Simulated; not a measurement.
# N4Ho2Si4, PBE: a self-consistent calculation at fixed positions

Program: an electronic-structure code (development build), plane waves with its own PAW datasets. The cell is a known structure type with other elements put in, at an estimated volume. It was generated, and needn't be a real material.

## Input

Lengths are in Å, energies in eV and positions fractional. Keys for the starting density, mixing and convergence are left out.

```yaml
crystal:
  lattice:
    - [0.0, 8.02374676, 0.0]
    - [4.01187338, 0.0, 0.0]
    - [2.00593669, 2.00593669, -4.62377143]
  atoms:
    - { symbol: "N", position: [0.375, 0.25, 0.5], spin: 0.0 }
    - { symbol: "N", position: [0.875, 0.25, 0.5], spin: 0.0 }
    - { symbol: "N", position: [0.125, 0.75, 0.5], spin: 0.0 }
    - { symbol: "N", position: [0.625, 0.75, 0.5], spin: 0.0 }
    - { symbol: Ho, position: [0.0, 0.0, 0.0], spin: 4.0 }
    - { symbol: Ho, position: [0.5, 0.0, 0.0], spin: -4.0 }
    - { symbol: Si, position: [0.1875, 0.375, 0.25], spin: 0.0 }
    - { symbol: Si, position: [0.6875, 0.375, 0.25], spin: 0.0 }
    - { symbol: Si, position: [0.3125, 0.625, 0.75], spin: 0.0 }
    - { symbol: Si, position: [0.8125, 0.625, 0.75], spin: 0.0 }
kpoints:
  mp_grid: { grid: [3, 5, 4], shift: [0.0, 0.0, 0.5] }
magnetization:
  spin_polarized: true
scf:
  occupations: { method: gaussian, width: 0.1302 }
hamiltonian:
  pseudopotentials: { kind: paw }
  xc: pbe
basis:
  ecutwfc: 420
```

## Result

- Free energy: -26713.1942 eV per cell, -2671.3194 eV per atom (its zero depends on the PAW datasets)
- Energy extrapolated to zero smearing: -26713.1486 eV per cell
- Valence electrons: 78
- k-points at the start of the run: 30
- Spin: collinear
- Total spin moment of the cell: about 0.0 μB

Electrons near each atom are the smooth valence density's integral over a sphere (radii in Å: N 1.02, Ho 1.40, Si 1.40). The spheres may overlap, only waves up to 11 Å⁻¹ are summed, and the values aren't ionic charges. The spin moments are the program's own, from other spheres that don't overlap.

| Atom | Electrons | Spin moment, μB |
|---|---|---|
| N 1 | 4.54 | 0.01 |
| N 2 | 4.54 | -0.01 |
| N 3 | 4.54 | -0.01 |
| N 4 | 4.54 | 0.01 |
| Ho 5 | 18.86 | 3.48 |
| Ho 6 | 18.86 | -3.48 |
| Si 7 | 3.28 | 0.00 |
| Si 8 | 3.28 | 0.00 |
| Si 9 | 3.28 | 0.00 |
| Si 10 | 3.28 | 0.00 |

Long-wave Fourier components of the smooth valence density, as its integral over the cell times exp(-iG·r), in electrons:

| h k l | d, Å | Re | Im |
|---|---|---|---|
| 0 0 1 | 4.624 | 17.0 | 0.00 |
| 0 1 0 | 3.680 | 25.7 | 0.00 |
| 0 1 1 | 3.680 | 25.7 | 0.00 |
| 2 0 0 | 3.680 | 25.7 | 0.00 |
| 2 0 1 | 3.680 | 25.7 | 0.00 |
| 2 1 1 | 2.837 | 16.4 | 0.00 |
| 2 -1 0 | 2.837 | 16.4 | 0.00 |
| 0 1 2 | 2.444 | 24.0 | 0.00 |
| 0 1 -1 | 2.444 | 24.0 | 0.00 |
| 2 0 2 | 2.444 | 24.0 | 0.00 |
| 2 0 -1 | 2.444 | 24.0 | 0.00 |
| 2 1 0 | 2.418 | 33.8 | 0.00 |
| 2 1 2 | 2.418 | 33.8 | 0.00 |
| 2 -1 1 | 2.418 | 33.8 | 0.00 |

This state isn't known to be the ground state. An open f shell has many self-consistent states, and a run often ends in a higher one.
